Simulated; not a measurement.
# Li2SnAg, HSE06: a self-consistent calculation at fixed positions

Program: an electronic-structure code (development build), plane waves with its own PAW datasets. The cell is a known structure type with other elements put in, then strained and with its atoms displaced. It was generated, and needn't be a real material.

## Input

Lengths are in Å, energies in eV and positions fractional. Keys for the starting density, mixing and convergence are left out.

```yaml
crystal:
  lattice:
    - [-0.022665, 3.332868, 3.388736]
    - [3.25921, 0.042575, 3.323496]
    - [3.233893, 3.242311, 0.067892]
  atoms:
    - { symbol: Li, position: [0.494752, 0.535795, 0.408349] }
    - { symbol: Sn, position: [0.015293, 0.019867, 0.060739] }
    - { symbol: Ag, position: [0.803008, 0.707839, 0.751486] }
    - { symbol: Li, position: [0.281259, 0.248751, 0.216372] }
kpoints:
  mp_grid: { grid: [3, 3, 3], shift: [0, 0, 0] }
magnetization:
  spin_polarized: false
scf:
  occupations: { method: fermi_dirac }
hamiltonian:
  pseudopotentials: { kind: paw }
  xc: hse06
basis:
  ecutwfc: 420
```

## Result

The hybrid ran on the mesh above. Its free energy and density were then corrected to a 5×5×5 mesh, by adding the change that a PBE run showed between the two meshes.

- Free energy: -14032.4631 eV per cell, -3508.1158 eV per atom (its zero depends on the PAW datasets)
- Valence electrons: 39
- k-points at the start of the run: 14
- Spin: not polarised

Electrons near each atom are the smooth valence density's integral over a sphere (radii in Å: Li 1.40, Sn 1.40, Ag 1.40). The spheres may overlap, only waves up to 11 Å⁻¹ are summed, and the values aren't ionic charges.

| Atom | Electrons |
|---|---|
| Li 1 | 2.81 |
| Sn 2 | 12.38 |
| Ag 3 | 18.22 |
| Li 4 | 2.76 |

Long-wave Fourier components of the smooth valence density, as the integral over the cell of the density times exp(-iG·r), in electrons:

| h k l | d, Å | Re | Im |
|---|---|---|---|
| 1 0 0 | 3.857 | 12.1 | 10.8 |
| 1 1 1 | 3.821 | 4.92 | -18.8 |
| 0 1 0 | 3.758 | 3.77 | 11.2 |
| 0 0 1 | 3.719 | 7.77 | 7.66 |
| 1 1 0 | 3.320 | -4.86 | -1.04 |
| 1 0 1 | 3.264 | -5.21 | 1.56 |
| 0 1 1 | 3.258 | -5.37 | -7.37 |
| 2 1 1 | 2.376 | 17.3 | -7.83 |
| 1 2 1 | 2.327 | 17.7 | -1.98 |
| 1 0 -1 | 2.324 | 18.3 | -2.89 |
| 1 -1 0 | 2.323 | 17.6 | -5.38 |
| 1 1 2 | 2.289 | 15.6 | -4.32 |
| 0 1 -1 | 2.282 | 18.0 | 2.75 |
| 2 1 0 | 2.020 | 0.78 | -7.80 |

This state isn't known to be the ground state.
